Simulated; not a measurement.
# Al2O4H2, r2SCAN: a self-consistent calculation at fixed positions

Program: an electronic-structure code (development build), plane waves with its own PAW datasets. The cell is disordered. It was generated, and needn't be a real material.

## Input

Lengths are in Å, energies in eV and positions fractional. Keys for the starting density, mixing and convergence are left out.

```yaml
crystal:
  lattice:
    - [4.195269, -0.016605, 0.340896]
    - [0.075984, 4.211473, -0.192647]
    - [0.450567, 0.121597, 3.689673]
  atoms:
    - { symbol: Al, position: [0.366529, 0.355669, 0.231594] }
    - { symbol: Al, position: [0.30427, 0.850148, 0.819435] }
    - { symbol: O, position: [0.617506, 0.275061, 0.674485] }
    - { symbol: O, position: [0.941806, 0.546558, 0.646101] }
    - { symbol: O, position: [0.795131, 0.905005, 0.471902] }
    - { symbol: O, position: [0.886917, 0.57305, 0.149405] }
    - { symbol: H, position: [0.922732, 0.238216, 0.370429] }
    - { symbol: H, position: [0.611013, 0.924982, 0.146936] }
kpoints:
  mp_grid: { grid: [5, 4, 5], shift: [0.5, 0.5, 0.5] }
magnetization:
  spin_polarized: false
scf:
  occupations: { method: fermi_dirac }
  lower_state_search: "off"
hamiltonian:
  pseudopotentials: { kind: paw }
  xc: r2scan
basis:
  ecutwfc: 500
```

## Result

- Free energy: -3371.0923 eV per cell, -421.3865 eV per atom (its zero depends on the PAW datasets)
- Energy extrapolated to zero smearing: -3371.0636 eV per cell
- Valence electrons: 32
- k-points at the start of the run: 50
- Spin: not polarised

Electrons near each atom are the smooth valence density's integral over a sphere (radii in Å: Al 1.40, O 0.95, H 0.66). The spheres may overlap, only waves up to 11 Å⁻¹ are summed, and the values aren't ionic charges.

| Atom | Electrons |
|---|---|
| Al 1 | 2.20 |
| Al 2 | 2.05 |
| O 3 | 5.64 |
| O 4 | 5.56 |
| O 5 | 5.54 |
| O 6 | 5.55 |
| H 7 | 0.54 |
| H 8 | 0.58 |

Long-wave Fourier components of the smooth valence density, as the integral over the cell of the density times exp(-iG·r), in electrons:

| h k l | d, Å | Re | Im |
|---|---|---|---|
| 0 1 0 | 4.216 | -5.31 | 1.15 |
| 1 0 0 | 4.123 | 5.06 | 12.2 |
| 0 0 1 | 3.643 | -6.48 | 2.26 |
| 1 0 1 | 3.051 | -1.41 | -7.33 |
| 1 1 0 | 2.967 | -6.72 | 5.17 |
| 1 -1 0 | 2.929 | -4.64 | -6.47 |
| 0 1 -1 | 2.774 | -6.55 | 2.15 |
| 0 1 1 | 2.739 | 1.56 | -1.01 |
| 1 0 -1 | 2.493 | -0.47 | -1.88 |
| 1 -1 1 | 2.473 | 1.85 | -4.93 |
| 1 1 1 | 2.470 | -2.85 | -1.69 |
| 1 1 -1 | 2.161 | 1.69 | -6.69 |
| 1 -1 -1 | 2.130 | -3.40 | 1.23 |
| 0 2 0 | 2.108 | 2.62 | -0.18 |

This state isn't known to be the ground state.
